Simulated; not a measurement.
# Cs2FeF6Na, PBE: a self-consistent calculation at fixed positions

Program: an electronic-structure code (development build), plane waves with its own PAW datasets. The cell is strained, with displaced atoms. It was generated, and needn't be a real material.

## Input

Lengths are in Å, energies in eV and positions fractional. Keys for the starting density, mixing and convergence are left out.

```yaml
crystal:
  lattice:
    - [0.004979, 4.299414, 4.244301]
    - [4.20222, -0.009485, 4.258765]
    - [4.235493, 4.34715, -0.042757]
  atoms:
    - { symbol: Cs, position: [0.27703, 0.208835, 0.257665] }
    - { symbol: Cs, position: [0.708516, 0.756268, 0.769225] }
    - { symbol: Fe, position: [0.004574, 0.971286, 0.031322] }
    - { symbol: F, position: [0.764238, 0.23799, 0.233838] }
    - { symbol: F, position: [0.223351, 0.75938, 0.22308] }
    - { symbol: F, position: [0.216285, 0.805385, 0.752052] }
    - { symbol: F, position: [0.811307, 0.246574, 0.752637] }
    - { symbol: F, position: [0.203106, 0.227289, 0.798349] }
    - { symbol: F, position: [0.755178, 0.803325, 0.205115] }
    - { symbol: Na, position: [0.524804, 0.488874, 0.464452] }
kpoints:
  mp_grid: { grid: [4, 4, 4], shift: [0.0, 0.0, 0.5] }
magnetization:
  spin_polarized: false
scf:
  occupations: { method: fermi_dirac }
  lower_state_search: "off"
hamiltonian:
  pseudopotentials: { kind: paw }
  xc: pbe
basis:
  ecutwfc: 420
```

## Result

- Free energy: -22165.4784 eV per cell, -2216.5478 eV per atom (its zero depends on the PAW datasets)
- Energy extrapolated to zero smearing: -22165.3456 eV per cell
- Valence electrons: 85
- k-points at the start of the run: 32
- Spin: not polarised

Electrons near each atom are the smooth valence density's integral over a sphere (radii in Å: Cs 1.40, Fe 1.40, F 0.96, Na 1.40). The spheres may overlap, only waves up to 11 Å⁻¹ are summed, and the values aren't ionic charges.

| Atom | Electrons |
|---|---|
| Cs 1 | 6.75 |
| Cs 2 | 6.74 |
| Fe 3 | 16.71 |
| F 4 | 6.71 |
| F 5 | 6.75 |
| F 6 | 6.70 |
| F 7 | 6.68 |
| F 8 | 6.69 |
| F 9 | 6.75 |
| Na 10 | 8.42 |

Long-wave Fourier components of the smooth valence density, as the integral over the cell of the density times exp(-iG·r), in electrons:

| h k l | d, Å | Re | Im |
|---|---|---|---|
| 0 0 1 | 4.980 | 12.0 | -4.23 |
| 0 1 0 | 4.928 | 13.7 | 1.27 |
| 1 1 1 | 4.914 | 13.4 | -1.86 |
| 1 0 0 | 4.907 | 11.1 | 0.74 |
| 1 0 1 | 4.328 | 23.3 | 1.16 |
| 1 1 0 | 4.273 | 23.4 | -3.14 |
| 0 1 1 | 4.216 | 23.1 | 2.20 |
| 0 1 -1 | 3.061 | 13.6 | 4.25 |
| 1 1 2 | 3.033 | 13.2 | -0.69 |
| 2 1 1 | 3.021 | 15.3 | -0.13 |
| 1 0 -1 | 3.011 | 13.1 | -3.43 |
| 1 -1 0 | 3.007 | 13.2 | -2.82 |
| 1 2 1 | 2.991 | 13.4 | 5.68 |
| 1 0 2 | 2.618 | 3.30 | -5.98 |

This state isn't known to be the ground state. Spin polarisation was switched off, and a magnetic state may lie much lower.
